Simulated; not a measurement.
# TeCu2Na2O6, PBE: a self-consistent calculation at fixed positions

Program: an electronic-structure code (development build), plane waves with its own PAW datasets. The cell is strained, with displaced atoms. It was generated, and needn't be a real material.

## Input

Lengths are in Å, energies in eV and positions fractional. Keys for the starting density, mixing and convergence are left out.

```yaml
crystal:
  lattice:
    - [2.776923, 4.244922, -0.039327]
    - [3.076847, -4.442192, -0.03437]
    - [2.522716, -0.079543, -5.536888]
  atoms:
    - { symbol: Te, position: [0.984394, 0.997638, 0.994072] }
    - { symbol: Cu, position: [0.657357, 0.322075, 0.98116] }
    - { symbol: Cu, position: [0.309185, 0.66211, 0.980514] }
    - { symbol: Na, position: [0.200879, 0.841825, 0.49756] }
    - { symbol: Na, position: [0.822404, 0.203282, 0.488393] }
    - { symbol: O, position: [0.366006, 0.020038, 0.795165] }
    - { symbol: O, position: [0.935508, 0.62213, 0.215782] }
    - { symbol: O, position: [0.657733, 9.0e-05, 0.207168] }
    - { symbol: O, position: [0.993859, 0.358165, 0.837754] }
    - { symbol: O, position: [0.737951, 0.756121, 0.837731] }
    - { symbol: O, position: [0.247222, 0.207659, 0.177976] }
kpoints:
  mp_grid: { grid: [4, 4, 3], shift: [0.5, 0.0, 0.5] }
magnetization:
  spin_polarized: false
scf:
  occupations: { method: fermi_dirac }
  lower_state_search: "off"
hamiltonian:
  pseudopotentials: { kind: paw }
  xc: pbe
basis:
  ecutwfc: 420
```

## Result

- Free energy: -26602.8418 eV per cell, -2418.4402 eV per atom (its zero depends on the PAW datasets)
- Energy extrapolated to zero smearing: -26602.7637 eV per cell
- Valence electrons: 108
- k-points at the start of the run: 24
- Spin: not polarised

Electrons near each atom are the smooth valence density's integral over a sphere (radii in Å: Te 1.40, Cu 1.40, Na 1.40, O 0.95). The spheres may overlap, only waves up to 11 Å⁻¹ are summed, and the values aren't ionic charges.

| Atom | Electrons |
|---|---|
| Te 1 | 14.99 |
| Cu 2 | 19.79 |
| Cu 3 | 18.99 |
| Na 4 | 8.41 |
| Na 5 | 8.41 |
| O 6 | 5.70 |
| O 7 | 5.65 |
| O 8 | 5.76 |
| O 9 | 5.88 |
| O 10 | 5.67 |
| O 11 | 5.64 |

Long-wave Fourier components of the smooth valence density, as its integral over the cell times exp(-iG·r), in electrons:

| h k l | d, Å | Re | Im |
|---|---|---|---|
| 0 0 1 | 5.505 | 43.8 | 2.80 |
| 0 1 0 | 4.646 | 7.53 | -2.40 |
| 0 1 1 | 4.464 | -11.0 | -2.67 |
| 1 0 0 | 4.394 | 5.71 | 1.90 |
| 1 -1 0 | 4.336 | -18.0 | -2.31 |
| 1 0 1 | 4.247 | -5.70 | -1.89 |
| 1 -1 1 | 3.410 | 2.74 | -1.00 |
| 1 -1 -1 | 3.402 | 4.68 | 3.60 |
| 0 1 -1 | 3.037 | -7.88 | 1.12 |
| 1 0 -1 | 2.960 | -8.48 | 3.25 |
| 1 1 1 | 2.917 | 25.1 | 10.3 |
| 0 1 2 | 2.886 | -4.92 | -5.36 |
| 1 0 2 | 2.827 | -3.43 | -2.57 |
| 0 0 2 | 2.752 | 30.7 | 10.9 |

This state isn't known to be the ground state.
